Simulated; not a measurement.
# GeP4B8, PBE: a self-consistent calculation at fixed positions

Program: an electronic-structure code (development build), plane waves with its own PAW datasets. The cell is a known structure type with other elements put in, then strained and with its atoms displaced. It was generated, and needn't be a real material.

## Input

Lengths are in Å, energies in eV and positions fractional. Keys for the starting density, mixing and convergence are left out.

```yaml
crystal:
  lattice:
    - [0.006849, 2.878426, -0.017188]
    - [5.828444, -1.425345, 0.003294]
    - [-0.638543, 1.481747, -7.526593]
  atoms:
    - { symbol: Ge, position: [0.026226, 0.996164, 0.00313] }
    - { symbol: P, position: [0.768871, 0.158368, 0.650033] }
    - { symbol: P, position: [0.253212, 0.837077, 0.361192] }
    - { symbol: P, position: [0.472953, 0.649274, 0.721769] }
    - { symbol: P, position: [0.536199, 0.366216, 0.269377] }
    - { symbol: B, position: [0.194964, 0.114913, 0.766811] }
    - { symbol: B, position: [0.839917, 0.894076, 0.227245] }
    - { symbol: B, position: [0.618441, 0.826679, 0.535933] }
    - { symbol: B, position: [0.32397, 0.169923, 0.459417] }
    - { symbol: B, position: [0.413344, 0.79433, 0.930779] }
    - { symbol: B, position: [0.590375, 0.197826, 0.069474] }
    - { symbol: B, position: [0.868424, 0.48841, 0.699869] }
    - { symbol: B, position: [0.110965, 0.521884, 0.298402] }
kpoints:
  mp_grid: { grid: [6, 3, 3], shift: [0.5, 0.5, 0.0] }
magnetization:
  spin_polarized: false
scf:
  occupations: { method: fermi_dirac }
  lower_state_search: "off"
hamiltonian:
  pseudopotentials: { kind: paw }
  xc: pbe
basis:
  ecutwfc: 420
```

## Result

- Free energy: -8545.3522 eV per cell, -657.3348 eV per atom (its zero depends on the PAW datasets)
- Energy extrapolated to zero smearing: -8545.2748 eV per cell
- Valence electrons: 58
- k-points at the start of the run: 27
- Spin: not polarised

Electrons near each atom are the smooth valence density's integral over a sphere (radii in Å: Ge 1.40, P 1.39, B 1.15). The spheres may overlap, only waves up to 11 Å⁻¹ are summed, and the values aren't ionic charges.

| Atom | Electrons |
|---|---|
| Ge 1 | 14.81 |
| P 2 | 6.24 |
| P 3 | 6.24 |
| P 4 | 6.25 |
| P 5 | 6.15 |
| B 6 | 3.57 |
| B 7 | 3.47 |
| B 8 | 3.38 |
| B 9 | 3.14 |
| B 10 | 3.38 |
| B 11 | 3.38 |
| B 12 | 3.61 |
| B 13 | 3.72 |

Long-wave Fourier components of the smooth valence density, as its integral over the cell times exp(-iG·r), in electrons:

| h k l | d, Å | Re | Im |
|---|---|---|---|
| 0 0 1 | 7.518 | 5.27 | -0.17 |
| 0 1 0 | 5.811 | 14.3 | 0.72 |
| 0 1 -1 | 4.797 | 11.3 | -0.12 |
| 0 1 1 | 4.421 | 10.9 | -0.08 |
| 0 0 2 | 3.759 | 3.52 | -0.70 |
| 0 1 -2 | 3.285 | 17.6 | 0.93 |
| 0 1 2 | 3.042 | 10.7 | 0.10 |
| 0 2 0 | 2.906 | 6.95 | 0.14 |
| 0 2 -1 | 2.790 | 2.88 | 1.06 |
| 1 -1 1 | 2.759 | 5.86 | -2.13 |
| 1 0 0 | 2.755 | 5.63 | -1.71 |
| 1 0 1 | 2.746 | 7.34 | -1.64 |
| 1 -1 0 | 2.728 | 7.37 | -1.58 |
| 0 2 1 | 2.637 | 14.0 | -0.08 |

This state isn't known to be the ground state.
